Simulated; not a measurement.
# SrFe2As2, r2SCAN +U: a self-consistent calculation at fixed positions

Program: an electronic-structure code (development build), plane waves with its own PAW datasets. The cell matches entry 9016523 of the Crystallography Open Database, at 1.008 times its volume per atom.

## Input

Lengths are in Å, energies in eV and positions fractional. Keys for the starting density, mixing and convergence are left out.

```yaml
crystal:
  lattice:
    - [0.0, 2.76596964, 6.16433995]
    - [2.7964492, 0.0, 6.16433995]
    - [2.7964492, 2.76596964, 0.0]
  atoms:
    - { symbol: Sr, position: [0.0, 0.0, 0.0], spin: 0.0 }
    - { symbol: Fe, position: [0.25, 0.25, 0.25], spin: 4.0 }
    - { symbol: Fe, position: [0.75, 0.75, 0.75], spin: -4.0 }
    - { symbol: As, position: [0.3612, 0.3612, 0.6388], spin: 0.0 }
    - { symbol: As, position: [0.6388, 0.6388, 0.3612], spin: 0.0 }
kpoints:
  mp_grid: { grid: [5, 5, 5], shift: [0.5, 0.5, 0.0] }
magnetization:
  spin_polarized: true
scf:
  occupations: { method: cold, width: 0.0171 }
hamiltonian:
  pseudopotentials: { kind: paw }
  xc: r2scan
  hubbard:
    projectors: all-electron-ortho-atomic
    sites: [{ species: Fe, l: d, u_eff: 2.53 }]
basis:
  ecutwfc: 500
```

## Result

- Free energy: -22256.1135 eV per cell, -4451.2227 eV per atom (its zero depends on the PAW datasets)
- Energy extrapolated to zero smearing: -22256.1135 eV per cell
- Valence electrons: 72
- k-points at the start of the run: 27
- Spin: collinear
- Total spin moment of the cell: about 0.0 μB

Electrons near each atom are the smooth valence density's integral over a sphere (radii in Å: Sr 1.40, Fe 1.40, As 1.40). The spheres may overlap, only waves up to 11 Å⁻¹ are summed, and the values aren't ionic charges. The spin moments are the program's own, from other spheres that don't overlap.

| Atom | Electrons | Spin moment, μB |
|---|---|---|
| Sr 1 | 8.05 | 0.00 |
| Fe 2 | 15.74 | 2.95 |
| Fe 3 | 15.74 | -2.95 |
| As 4 | 14.51 | 0.00 |
| As 5 | 14.51 | 0.00 |

Long-wave Fourier components of the smooth valence density, as its integral over the cell times exp(-iG·r), in electrons:

| h k l | d, Å | Re | Im |
|---|---|---|---|
| 1 1 0 | 6.164 | -25.9 | 0.00 |
| 0 0 1 | 3.747 | -9.08 | 0.00 |
| 0 1 0 | 3.747 | -9.08 | 0.00 |
| 1 0 0 | 3.747 | -9.08 | 0.00 |
| 1 1 1 | 3.747 | -9.08 | 0.00 |
| 2 2 0 | 3.082 | 8.37 | 0.00 |
| 1 1 -1 | 2.841 | 21.2 | 0.00 |
| 1 2 0 | 2.841 | 21.2 | 0.00 |
| 2 1 0 | 2.841 | 21.2 | 0.00 |
| 2 2 1 | 2.841 | 21.2 | 0.00 |
| 0 1 1 | 2.796 | 1.58 | 0.00 |
| 1 0 1 | 2.766 | 1.51 | 0.00 |
| 1 0 -1 | 2.547 | 21.2 | 0.00 |
| 1 2 1 | 2.547 | 21.2 | 0.00 |

This state isn't known to be the ground state.
